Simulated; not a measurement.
# F3KMnO, PBE0: a self-consistent calculation at fixed positions

Program: an electronic-structure code (development build), plane waves with its own PAW datasets. The cell is a crystal's, with a point defect. It was generated, and needn't be a real material.

## Input

Lengths are in Å, energies in eV and positions fractional. Keys for the starting density, mixing and convergence are left out.

```yaml
crystal:
  lattice:
    - [4.38273, -0.059951, 0.070806]
    - [-0.059951, 4.384873, -0.036744]
    - [0.070806, -0.036744, 4.407508]
  atoms:
    - { symbol: F, position: [0.499661, 0.988752, 0.994951] }
    - { symbol: F, position: [0.994273, 0.506531, 0.012198] }
    - { symbol: F, position: [0.995211, 0.994233, 0.48525] }
    - { symbol: K, position: [0.500116, 0.503861, 0.49923] }
    - { symbol: Mn, position: [0.001847, 0.007093, 0.993685], spin: 4.5 }
    - { symbol: O, position: [0.981876, 0.780387, 0.610595] }
kpoints:
  mp_grid: { grid: [3, 3, 2], shift: [0, 0, 0] }
magnetization:
  spin_polarized: true
scf:
  occupations: { method: cold, width: 0.0401 }
hamiltonian:
  pseudopotentials: { kind: paw }
  xc: pbe0
total_charge: 1
basis:
  ecutwfc: 420
```

## Result

The hybrid ran on the mesh above. Its free energy and density were then corrected to a 4×4×4 mesh, by adding the change that a PBE run showed between the two meshes.

- Free energy: -8429.9015 eV per cell, -1404.9836 eV per atom (its zero depends on the PAW datasets)
- Valence electrons: 50
- k-points at the start of the run: 10
- Spin: collinear
- Total spin moment of the cell: about 4.0 μB

Electrons near each atom are the smooth valence density's integral over a sphere (radii in Å: F 0.96, K 1.40, Mn 1.40, O 0.95). The spheres may overlap, only waves up to 11 Å⁻¹ are summed, and the values aren't ionic charges. The spin moments are the program's own, from other spheres that don't overlap.

| Atom | Electrons | Spin moment, μB |
|---|---|---|
| F 1 | 6.69 | 0.04 |
| F 2 | 6.70 | 0.02 |
| F 3 | 7.56 | -0.07 |
| K 4 | 7.82 | 0.00 |
| Mn 5 | 13.90 | 3.87 |
| O 6 | 6.66 | -0.23 |

Long-wave Fourier components of the smooth valence density, as its integral over the cell times exp(-iG·r), in electrons:

| h k l | d, Å | Re | Im |
|---|---|---|---|
| 0 0 1 | 4.405 | 8.34 | 2.93 |
| 0 1 0 | 4.383 | 12.3 | 5.61 |
| 1 0 0 | 4.380 | 16.4 | 0.84 |
| 1 0 1 | 3.157 | 6.74 | 1.71 |
| 1 -1 0 | 3.141 | 11.0 | -3.82 |
| 0 1 -1 | 3.132 | 12.6 | -4.50 |
| 0 1 1 | 3.083 | 6.83 | -2.34 |
| 1 0 -1 | 3.058 | 7.16 | -2.60 |
| 1 1 0 | 3.057 | 9.82 | 3.59 |
| 1 -1 1 | 2.600 | -8.38 | 3.83 |
| 1 1 1 | 2.525 | -12.2 | -3.60 |
| 1 -1 -1 | 2.517 | -12.7 | 2.05 |
| 1 1 -1 | 2.499 | -7.30 | -4.13 |
| 0 0 2 | 2.203 | 25.2 | -2.19 |

This state isn't known to be the ground state.
